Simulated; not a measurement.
# Os2As4, r2SCAN with spin-orbit coupling: a self-consistent calculation at fixed positions

Program: an electronic-structure code (development build), plane waves with its own PAW datasets. The cell is strained, with displaced atoms. It was generated, and needn't be a real material.

## Input

Lengths are in Å, energies in eV and positions fractional. Keys for the starting density, mixing and convergence are left out.

```yaml
crystal:
  lattice:
    - [5.440825, 5.0e-05, -0.001934]
    - [5.7e-05, 6.218511, 0.002855]
    - [-0.001071, 0.001384, 3.01501]
  atoms:
    - { symbol: Os, position: [0.990815, 0.038119, 0.958404] }
    - { symbol: Os, position: [0.446219, 0.49314, 0.475579] }
    - { symbol: As, position: [0.150275, 0.363237, 0.913219] }
    - { symbol: As, position: [0.791964, 0.616287, 0.989693] }
    - { symbol: As, position: [0.657406, 0.133064, 0.569756] }
    - { symbol: As, position: [0.315991, 0.835781, 0.416094] }
kpoints:
  mp_grid: { grid: [4, 3, 6], shift: [0.5, 0.0, 0.5] }
magnetization:
  noncollinear: true
  spin_orbit: true
scf:
  occupations: { method: fermi_dirac }
hamiltonian:
  pseudopotentials: { kind: paw_fr }
  xc: r2scan
basis:
  ecutwfc: 500
```

## Result

- Free energy: -42191.6538 eV per cell, -7031.9423 eV per atom (its zero depends on the PAW datasets)
- Energy extrapolated to zero smearing: -42191.6486 eV per cell
- Valence electrons: 92
- k-points at the start of the run: 36
- Spin: spinor wavefunctions, with every site's spin moment under 0.01 μB

Electrons near each atom are the smooth valence density's integral over a sphere (radii in Å: Os 1.40, As 1.40). The spheres may overlap, only waves up to 11 Å⁻¹ are summed, and the values aren't ionic charges.

| Atom | Electrons |
|---|---|
| Os 1 | 15.23 |
| Os 2 | 15.42 |
| As 3 | 14.92 |
| As 4 | 14.19 |
| As 5 | 14.44 |
| As 6 | 14.37 |

Long-wave Fourier components of the smooth valence density, as the integral over the cell of the density times exp(-iG·r), in electrons:

| h k l | d, Å | Re | Im |
|---|---|---|---|
| 0 1 0 | 6.218 | -3.23 | -3.57 |
| 1 0 0 | 5.441 | -0.62 | -2.67 |
| 1 1 0 | 4.095 | 10.4 | -1.42 |
| 1 -1 0 | 4.095 | 6.96 | 8.14 |
| 0 2 0 | 3.109 | 11.4 | -4.85 |
| 0 0 1 | 3.015 | 0.60 | 6.10 |
| 2 0 0 | 2.720 | -6.67 | 0.21 |
| 0 1 1 | 2.714 | 4.44 | -2.12 |
| 0 1 -1 | 2.712 | -17.0 | -1.98 |
| 1 2 0 | 2.700 | 33.2 | 3.40 |
| 1 -2 0 | 2.700 | -30.7 | 2.72 |
| 1 0 -1 | 2.638 | 34.6 | 0.00 |
| 1 0 1 | 2.636 | 25.1 | 11.8 |
| 2 1 0 | 2.492 | -17.0 | -11.1 |

This state isn't known to be the ground state.
